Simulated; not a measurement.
# Zr8O16, r2SCAN +U: a self-consistent calculation at fixed positions

Program: an electronic-structure code (development build), plane waves with its own PAW datasets. The cell is a crystal's, with a point defect. It was generated, and needn't be a real material.

## Input

Lengths are in Å, energies in eV and positions fractional. Keys for the starting density, mixing and convergence are left out.

```yaml
crystal:
  lattice:
    - [0.0, 5.1300183, 5.1300183]
    - [5.1300183, 0.0, 5.1300183]
    - [5.1300183, 5.1300183, 0.0]
  atoms:
    - { symbol: Zr, position: [0.003469053, 0.003469053, 0.003469053] }
    - { symbol: Zr, position: [0.003469053, 0.003469053, 0.489592842] }
    - { symbol: Zr, position: [0.003469053, 0.489592842, 0.003469053] }
    - { symbol: Zr, position: [0.0, 0.5, 0.5] }
    - { symbol: Zr, position: [0.489592842, 0.003469053, 0.003469053] }
    - { symbol: Zr, position: [0.5, 0.0, 0.5] }
    - { symbol: Zr, position: [0.5, 0.5, 0.0] }
    - { symbol: Zr, position: [0.5, 0.5, 0.5] }
    - { symbol: O, position: [0.125, 0.125, 0.125] }
    - { symbol: O, position: [0.125, 0.125, 0.625] }
    - { symbol: O, position: [0.125, 0.625, 0.125] }
    - { symbol: O, position: [0.125, 0.625, 0.625] }
    - { symbol: O, position: [0.625, 0.125, 0.125] }
    - { symbol: O, position: [0.625, 0.125, 0.625] }
    - { symbol: O, position: [0.625, 0.625, 0.125] }
    - { symbol: O, position: [0.625, 0.625, 0.625] }
    - { symbol: O, position: [0.375, 0.375, 0.375] }
    - { symbol: O, position: [0.375, 0.375, 0.875] }
    - { symbol: O, position: [0.375, 0.875, 0.375] }
    - { symbol: O, position: [0.375, 0.875, 0.875] }
    - { symbol: O, position: [0.875, 0.375, 0.375] }
    - { symbol: O, position: [0.875, 0.375, 0.875] }
    - { symbol: O, position: [0.875, 0.875, 0.375] }
    - { symbol: O, position: [0.875, 0.875, 0.875], spin: 1.0 }
kpoints:
  mp_grid: { grid: [3, 3, 3], shift: [0.0, 0.0, 0.0] }
magnetization:
  spin_polarized: true
scf:
  occupations: { method: gaussian, width: 0.0397 }
hamiltonian:
  pseudopotentials: { kind: paw }
  xc: r2scan
  hubbard:
    projectors: all-electron-ortho-atomic
    sites: [{ species: O, l: p, u_eff: 5.75 }]
basis:
  ecutwfc: 500
total_charge: 1
```

## Result

- Free energy: -42678.9253 eV per cell, -1778.2886 eV per atom (its zero depends on the PAW datasets)
- Energy extrapolated to zero smearing: -42678.9253 eV per cell
- Valence electrons: 191
- k-points at the start of the run: 14 (the crystal's symmetry wasn't imposed)
- Spin: collinear
- Total spin moment of the cell: about 1.0 μB

Electrons near each atom are the smooth valence density's integral over a sphere (radii in Å: Zr 1.40, O 0.95). The spheres may overlap, only waves up to 11 Å⁻¹ are summed, and the values aren't ionic charges. The spin moments are the program's own, from other spheres that don't overlap.

| Atom | Electrons | Spin moment, μB |
|---|---|---|
| Zr 1 | 9.87 | 0.00 |
| Zr 2 | 9.87 | 0.00 |
| Zr 3 | 9.87 | 0.00 |
| Zr 4 | 9.85 | 0.00 |
| Zr 5 | 9.87 | 0.00 |
| Zr 6 | 9.85 | 0.00 |
| Zr 7 | 9.85 | 0.00 |
| Zr 8 | 9.85 | 0.00 |
| O 9 | 5.93 | 0.02 |
| O 10 | 5.88 | 0.00 |
| O 11 | 5.88 | 0.00 |
| O 12 | 5.86 | 0.09 |
| O 13 | 5.86 | 0.09 |
| O 14 | 5.88 | 0.00 |
| O 15 | 5.88 | 0.00 |
| O 16 | 5.89 | 0.00 |
| O 17 | 5.88 | 0.02 |
| O 18 | 5.89 | 0.00 |
| O 19 | 5.89 | 0.00 |
| O 20 | 5.89 | 0.00 |
| O 21 | 5.89 | 0.00 |
| O 22 | 5.89 | 0.00 |
| O 23 | 5.89 | 0.00 |
| O 24 | 5.62 | 0.77 |

Long-wave Fourier components of the smooth valence density, as its integral over the cell times exp(-iG·r), in electrons:

| h k l | d, Å | Re | Im |
|---|---|---|---|
| 0 0 1 | 5.924 | -0.17 | -1.33 |
| 0 1 0 | 5.924 | -0.17 | -1.33 |
| 1 0 0 | 5.924 | -0.17 | -1.33 |
| 1 1 1 | 5.924 | 0.17 | -1.33 |
| 0 1 1 | 5.130 | 0.00 | -1.61 |
| 1 0 1 | 5.130 | 0.00 | -1.76 |
| 1 1 0 | 5.130 | 0.00 | -1.76 |
| 0 1 -1 | 3.627 | -0.34 | 0.00 |
| 1 0 -1 | 3.627 | -0.17 | 0.00 |
| 1 1 2 | 3.627 | 0.17 | 0.00 |
| 1 2 1 | 3.627 | 0.17 | 0.00 |
| 1 -1 0 | 3.627 | -0.17 | 0.00 |
| 2 1 1 | 3.627 | 0.34 | 0.00 |
| 0 1 2 | 3.094 | 0.08 | -0.36 |

This state isn't known to be the ground state.
